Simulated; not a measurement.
# S8Tl4Au2P2, r2SCAN: a self-consistent calculation at fixed positions

Program: an electronic-structure code (development build), plane waves with its own PAW datasets. The cell is a known structure type with other elements put in, at an estimated volume, with no exact symmetry. It was generated, and needn't be a real material.

## Input

Lengths are in Å, energies in eV and positions fractional. Keys for the starting density, mixing and convergence are left out.

```yaml
crystal:
  lattice:
    - [6.33038489, 0.08794983, 0.10556287]
    - [0.09080997, 6.42428262, -0.09990533]
    - [-0.45349137, -0.14579088, 9.07429407]
  atoms:
    - { symbol: S, position: [0.878984, 0.502712, 0.258667] }
    - { symbol: S, position: [0.118004, 0.972656, 0.768793] }
    - { symbol: S, position: [0.108663, 0.504422, 0.753885] }
    - { symbol: S, position: [0.87984, 0.013262, 0.209389] }
    - { symbol: Tl, position: [0.444243, 0.241601, 0.149972] }
    - { symbol: Tl, position: [0.575378, 0.756125, 0.84817] }
    - { symbol: S, position: [0.299938, 0.249129, 0.509149] }
    - { symbol: S, position: [0.670995, 0.736998, 0.478067] }
    - { symbol: Au, position: [0.019035, 0.502971, 0.003584] }
    - { symbol: Au, position: [0.017956, 0.999705, 0.987532] }
    - { symbol: P, position: [0.296657, 0.213561, 0.708166] }
    - { symbol: P, position: [0.69374, 0.778589, 0.276556] }
    - { symbol: Tl, position: [0.784646, 0.259948, 0.543375] }
    - { symbol: Tl, position: [0.206876, 0.734197, 0.437887] }
    - { symbol: S, position: [0.526705, 0.274451, 0.845578] }
    - { symbol: S, position: [0.457047, 0.750735, 0.155419] }
kpoints:
  mp_grid: { grid: [3, 3, 2], shift: [0.5, 0.0, 0.5] }
magnetization:
  spin_polarized: false
scf:
  occupations: { method: gaussian, width: 0.0792 }
  lower_state_search: "off"
hamiltonian:
  pseudopotentials: { kind: paw }
  xc: r2scan
basis:
  ecutwfc: 500
```

## Result

- Free energy: -80929.7536 eV per cell, -5058.1096 eV per atom (its zero depends on the PAW datasets)
- Energy extrapolated to zero smearing: -80929.7536 eV per cell
- Valence electrons: 148
- k-points at the start of the run: 9
- Spin: not polarised

Electrons near each atom are the smooth valence density's integral over a sphere (radii in Å: S 1.32, Tl 1.40, Au 1.40, P 1.39). The spheres may overlap, only waves up to 11 Å⁻¹ are summed, and the values aren't ionic charges.

| Atom | Electrons |
|---|---|
| S 1 | 5.47 |
| S 2 | 5.81 |
| S 3 | 5.42 |
| S 4 | 5.66 |
| Tl 5 | 11.18 |
| Tl 6 | 11.16 |
| S 7 | 5.71 |
| S 8 | 5.68 |
| Au 9 | 17.83 |
| Au 10 | 18.19 |
| P 11 | 6.03 |
| P 12 | 6.25 |
| Tl 13 | 11.17 |
| Tl 14 | 11.20 |
| S 15 | 5.60 |
| S 16 | 5.73 |

Long-wave Fourier components of the smooth valence density, as the integral over the cell of the density times exp(-iG·r), in electrons:

| h k l | d, Å | Re | Im |
|---|---|---|---|
| 0 0 1 | 9.077 | 22.4 | -0.62 |
| 0 1 0 | 6.420 | -0.51 | 1.07 |
| 1 0 0 | 6.326 | 17.5 | -3.11 |
| 0 1 -1 | 5.321 | -0.51 | -0.40 |
| 1 0 -1 | 5.271 | 11.6 | -4.51 |
| 0 1 1 | 5.166 | 7.29 | 2.31 |
| 1 0 1 | 5.112 | 20.8 | -1.43 |
| 1 1 0 | 4.567 | -0.94 | 0.53 |
| 0 0 2 | 4.539 | 22.5 | 3.15 |
| 1 -1 0 | 4.447 | -1.33 | -1.14 |
| 1 1 -1 | 4.157 | -17.4 | 1.17 |
| 1 1 1 | 4.007 | -2.99 | 2.06 |
| 1 -1 -1 | 3.995 | 16.9 | -3.49 |
| 1 -1 1 | 3.992 | 7.90 | 3.19 |

This state isn't known to be the ground state.
